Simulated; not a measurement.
# S4GeHgCu2, r2SCAN with spin-orbit coupling: a self-consistent calculation at fixed positions

Program: an electronic-structure code (development build), plane waves with its own PAW datasets. The cell is strained, with displaced atoms. It was generated, and needn't be a real material.

## Input

Lengths are in Å, energies in eV and positions fractional. Keys for the starting density, mixing and convergence are left out.

```yaml
crystal:
  lattice:
    - [0.00063, 5.407604, 0.00173]
    - [5.406906, 0.00063, -0.003031]
    - [2.70668, 2.702455, -5.199132]
  atoms:
    - { symbol: S, position: [0.401462, 0.436967, 0.6504] }
    - { symbol: S, position: [0.63413, 0.131241, 0.279063] }
    - { symbol: S, position: [0.881949, 0.873573, 0.736225] }
    - { symbol: S, position: [0.129674, 0.620279, 0.234149] }
    - { symbol: Ge, position: [0.503967, 0.514673, 0.021762] }
    - { symbol: Hg, position: [0.978577, 0.011325, 0.974835] }
    - { symbol: Cu, position: [0.740853, 0.222191, 0.48388] }
    - { symbol: Cu, position: [0.24475, 0.755749, 0.5224] }
kpoints:
  mp_grid: { grid: [4, 4, 4], shift: [0.0, 0.0, 0.0] }
magnetization:
  noncollinear: true
  spin_orbit: true
scf:
  occupations: { method: fermi_dirac }
hamiltonian:
  pseudopotentials: { kind: paw_fr }
  xc: r2scan
basis:
  ecutwfc: 500
```

## Result

- Free energy: -34984.1737 eV per cell, -4373.0217 eV per atom (its zero depends on the PAW datasets)
- Energy extrapolated to zero smearing: -34984.1625 eV per cell
- Valence electrons: 96
- k-points at the start of the run: 36
- Spin: spinor wavefunctions, with every site's spin moment under 0.01 μB

Electrons near each atom are the smooth valence density's integral over a sphere (radii in Å: S 1.32, Ge 1.40, Hg 1.40, Cu 1.40). The spheres may overlap, only waves up to 11 Å⁻¹ are summed, and the values aren't ionic charges.

| Atom | Electrons |
|---|---|
| S 1 | 5.63 |
| S 2 | 5.92 |
| S 3 | 5.76 |
| S 4 | 5.50 |
| Ge 5 | 13.06 |
| Hg 6 | 18.92 |
| Cu 7 | 19.30 |
| Cu 8 | 19.24 |

Long-wave Fourier components of the smooth valence density, as the integral over the cell of the density times exp(-iG·r), in electrons:

| h k l | d, Å | Re | Im |
|---|---|---|---|
| 0 0 1 | 5.199 | -9.13 | 0.96 |
| 0 1 1 | 4.799 | -3.34 | 5.24 |
| 1 0 0 | 4.799 | 3.78 | 2.88 |
| 1 0 1 | 4.796 | 10.4 | 7.18 |
| 0 1 0 | 4.795 | 6.93 | 1.34 |
| 1 1 1 | 3.824 | -6.32 | -3.48 |
| 1 -1 0 | 3.823 | -6.80 | 5.42 |
| 1 -1 -1 | 3.082 | 49.6 | -8.28 |
| 1 1 2 | 3.081 | 49.8 | -6.76 |
| 1 1 0 | 3.080 | 53.2 | 13.6 |
| 1 -1 1 | 3.078 | 49.3 | 12.6 |
| 0 1 2 | 2.919 | 12.5 | 8.10 |
| 1 0 -1 | 2.919 | 1.73 | -1.47 |
| 1 0 2 | 2.917 | -8.72 | 7.56 |

This state isn't known to be the ground state.
